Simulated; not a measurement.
# PdNiO4, r2SCAN: a self-consistent calculation at fixed positions

Program: an electronic-structure code (development build), plane waves with its own PAW datasets. The cell is a crystal's, with a point defect. It was generated, and needn't be a real material.

## Input

Lengths are in Å, energies in eV and positions fractional. Keys for the starting density, mixing and convergence are left out.

```yaml
crystal:
  lattice:
    - [-2.60636, 0.005286, 2.624936]
    - [2.588052, 0.005557, 2.606627]
    - [0.000271, 5.220952, 0.010844]
  atoms:
    - { symbol: Pd, position: [0.00454, 0.978592, 0.003813], spin: 1.0 }
    - { symbol: Ni, position: [0.508341, 0.500371, 0.501206], spin: 2.0 }
    - { symbol: O, position: [0.990069, 0.482158, 0.247741] }
    - { symbol: O, position: [0.488727, 0.976807, 0.742205] }
    - { symbol: O, position: [0.006421, 0.504875, 0.740114] }
    - { symbol: O, position: [0.517312, 0.001226, 0.267606] }
kpoints:
  mp_grid: { grid: [5, 5, 4], shift: [0.0, 0.5, 0.5] }
magnetization:
  spin_polarized: true
scf:
  occupations: { method: fermi_dirac, width: 0.0131 }
hamiltonian:
  pseudopotentials: { kind: paw }
  xc: r2scan
total_charge: 1
basis:
  ecutwfc: 500
```

## Result

- Free energy: -15101.9578 eV per cell, -2516.9930 eV per atom (its zero depends on the PAW datasets)
- Energy extrapolated to zero smearing: -15101.9572 eV per cell
- Valence electrons: 59
- k-points at the start of the run: 50
- Spin: collinear
- Total spin moment of the cell: about 2.6 μB

Electrons near each atom are the smooth valence density's integral over a sphere (radii in Å: Pd 1.40, Ni 1.38, O 0.95). The spheres may overlap, only waves up to 11 Å⁻¹ are summed, and the values aren't ionic charges. The spin moments are the program's own, from other spheres that don't overlap.

| Atom | Electrons | Spin moment, μB |
|---|---|---|
| Pd 1 | 16.69 | -0.33 |
| Ni 2 | 16.85 | 1.89 |
| O 3 | 5.33 | -0.19 |
| O 4 | 5.32 | 0.75 |
| O 5 | 5.33 | 0.71 |
| O 6 | 5.33 | -0.24 |

Long-wave Fourier components of the smooth valence density, as its integral over the cell times exp(-iG·r), in electrons:

| h k l | d, Å | Re | Im |
|---|---|---|---|
| 0 0 1 | 5.221 | -1.92 | -0.23 |
| 1 0 0 | 3.699 | -1.43 | 0.68 |
| 0 1 0 | 3.673 | -1.64 | 2.05 |
| 1 0 1 | 3.022 | 26.4 | -1.46 |
| 1 0 -1 | 3.014 | 24.0 | -0.63 |
| 0 1 1 | 3.008 | 22.9 | 1.01 |
| 0 1 -1 | 3.000 | 25.3 | 1.86 |
| 1 1 0 | 2.616 | 7.09 | -0.40 |
| 0 0 2 | 2.611 | 7.08 | -0.80 |
| 1 -1 0 | 2.597 | 6.84 | -1.35 |
| 1 1 1 | 2.342 | -1.58 | 1.44 |
| 1 1 -1 | 2.335 | -2.24 | 1.69 |
| 1 -1 -1 | 2.325 | -2.18 | -0.79 |
| 1 -1 1 | 2.325 | -1.82 | -1.09 |

This state isn't known to be the ground state.
